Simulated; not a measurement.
# I6Ag2Sn, a composed functional: a self-consistent calculation at fixed positions

Program: an electronic-structure code (development build), plane waves with its own PAW datasets. The cell is a known structure type with other elements put in, then strained and with its atoms displaced. It was generated, and needn't be a real material.

## Input

Lengths are in Å, energies in eV and positions fractional. Keys for the starting density, mixing and convergence are left out.

```yaml
crystal:
  lattice:
    - [-0.212494, 5.509356, 5.603442]
    - [5.234566, -0.070435, 5.461384]
    - [5.292034, 5.424765, -0.127903]
  atoms:
    - { symbol: I, position: [0.749367, 0.241441, 0.251115] }
    - { symbol: I, position: [0.245819, 0.747468, 0.248689] }
    - { symbol: I, position: [0.24404, 0.749539, 0.754249] }
    - { symbol: I, position: [0.750615, 0.247213, 0.753658] }
    - { symbol: I, position: [0.253706, 0.257897, 0.739714] }
    - { symbol: I, position: [0.754367, 0.757368, 0.245965] }
    - { symbol: Ag, position: [0.24622, 0.248778, 0.252185] }
    - { symbol: Ag, position: [0.747173, 0.746368, 0.75118] }
    - { symbol: Sn, position: [0.999764, 0.000563, 0.998476] }
kpoints:
  mp_grid: { grid: [3, 3, 3], shift: [0.0, 0.5, 0.5] }
magnetization:
  spin_polarized: false
scf:
  occupations: { method: fermi_dirac }
  lower_state_search: "off"
hamiltonian:
  pseudopotentials: { kind: paw }
  xc: { exchange: b88, correlation: pbe }
basis:
  ecutwfc: 420
```

## Result

- Free energy: -66469.1315 eV per cell, -7385.4591 eV per atom (its zero depends on the PAW datasets)
- Energy extrapolated to zero smearing: -66469.0929 eV per cell
- Valence electrons: 154
- k-points at the start of the run: 14
- Spin: not polarised

Electrons near each atom are the smooth valence density's integral over a sphere (radii in Å: I 1.40, Ag 1.40, Sn 1.40). The spheres may overlap, only waves up to 11 Å⁻¹ are summed, and the values aren't ionic charges.

| Atom | Electrons |
|---|---|
| I 1 | 15.15 |
| I 2 | 15.12 |
| I 3 | 15.14 |
| I 4 | 15.12 |
| I 5 | 15.09 |
| I 6 | 15.12 |
| Ag 7 | 17.63 |
| Ag 8 | 17.63 |
| Sn 9 | 12.38 |

Long-wave Fourier components of the smooth valence density, as its integral over the cell times exp(-iG·r), in electrons:

| h k l | d, Å | Re | Im |
|---|---|---|---|
| 1 0 0 | 6.506 | 13.2 | 0.03 |
| 0 0 1 | 6.371 | 12.1 | 0.08 |
| 0 1 0 | 6.285 | 12.5 | -0.02 |
| 1 1 1 | 6.175 | 14.2 | 0.11 |
| 1 1 0 | 5.591 | 7.09 | 3.09 |
| 1 0 1 | 5.501 | 6.98 | 0.35 |
| 0 1 1 | 5.363 | 6.85 | -0.23 |
| 1 0 -1 | 3.969 | 14.5 | 2.11 |
| 2 1 1 | 3.924 | 14.4 | 3.27 |
| 0 1 -1 | 3.918 | 14.5 | 3.42 |
| 1 -1 0 | 3.896 | 14.4 | 1.08 |
| 1 1 2 | 3.787 | 14.3 | 0.31 |
| 1 2 1 | 3.779 | 14.3 | 2.48 |
| 2 1 0 | 3.412 | 9.80 | 0.06 |

This state isn't known to be the ground state.
